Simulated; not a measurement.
# Rb2Se4Nb2, PBE with spin-orbit coupling: a self-consistent calculation at fixed positions

Program: an electronic-structure code (development build), plane waves with its own PAW datasets. The cell is a known structure type with other elements put in, then strained and with its atoms displaced. It was generated, and needn't be a real material.

## Input

Lengths are in Å, energies in eV and positions fractional. Keys for the starting density, mixing and convergence are left out.

```yaml
crystal:
  lattice:
    - [3.632238, 0.013215, -0.005765]
    - [-1.804675, 3.110166, -0.030877]
    - [-0.028229, -0.190879, 17.405004]
  atoms:
    - { symbol: Rb, position: [0.015511, 0.011578, 0.99853] }
    - { symbol: Rb, position: [0.996627, 0.009933, 0.499584] }
    - { symbol: Se, position: [0.342145, 0.684346, 0.148866] }
    - { symbol: Se, position: [0.666917, 0.332901, 0.647536] }
    - { symbol: Se, position: [0.344908, 0.690489, 0.34942] }
    - { symbol: Se, position: [0.644805, 0.345732, 0.847823] }
    - { symbol: Nb, position: [0.985419, 0.006495, 0.250596], spin: 1, spin_axis: [-0.00162, -0.01097, 0.99994] }
    - { symbol: Nb, position: [0.003201, 0.999166, 0.748201], spin: 1, spin_axis: [-0.00162, -0.01097, 0.99994] }
kpoints:
  mp_grid: { grid: [6, 6, 1], shift: [0.0, 0.5, 0.5] }
magnetization:
  noncollinear: true
  spin_orbit: true
scf:
  occupations: { method: fermi_dirac }
hamiltonian:
  pseudopotentials: { kind: paw_fr }
  xc: pbe
basis:
  ecutwfc: 420
```

## Result

- Free energy: -37526.4514 eV per cell, -4690.8064 eV per atom (its zero depends on the PAW datasets)
- Energy extrapolated to zero smearing: -37526.4488 eV per cell
- Valence electrons: 108
- k-points at the start of the run: 36
- Spin: spinor wavefunctions, with every site's spin moment under 0.01 μB

Electrons near each atom are the smooth valence density's integral over a sphere (radii in Å: Rb 1.40, Se 1.40, Nb 1.40). The spheres may overlap, only waves up to 11 Å⁻¹ are summed, and the values aren't ionic charges.

| Atom | Electrons |
|---|---|
| Rb 1 | 7.50 |
| Rb 2 | 7.51 |
| Se 3 | 15.09 |
| Se 4 | 15.10 |
| Se 5 | 15.12 |
| Se 6 | 15.11 |
| Nb 7 | 11.12 |
| Nb 8 | 11.13 |

Long-wave Fourier components of the smooth valence density, as its integral over the cell times exp(-iG·r), in electrons:

| h k l | d, Å | Re | Im |
|---|---|---|---|
| 0 0 1 | 17.402 | -0.43 | 0.07 |
| 0 0 2 | 8.701 | -26.6 | -0.37 |
| 0 0 3 | 5.801 | 0.22 | 0.07 |
| 0 0 4 | 4.351 | -12.8 | -1.16 |
| 0 0 5 | 3.480 | 0.49 | 0.20 |
| 1 0 0 | 3.148 | -2.01 | 0.08 |
| 1 -1 0 | 3.128 | 1.30 | -0.72 |
| 0 1 0 | 3.116 | 2.31 | 0.89 |
| 1 0 -1 | 3.105 | 28.4 | -1.40 |
| 1 0 1 | 3.090 | -29.7 | -1.37 |
| 1 -1 1 | 3.083 | 33.6 | 2.18 |
| 0 1 -1 | 3.079 | -32.0 | 3.09 |
| 1 -1 -1 | 3.075 | -30.8 | -3.49 |
| 0 1 1 | 3.056 | 30.5 | -2.19 |

This state isn't known to be the ground state.
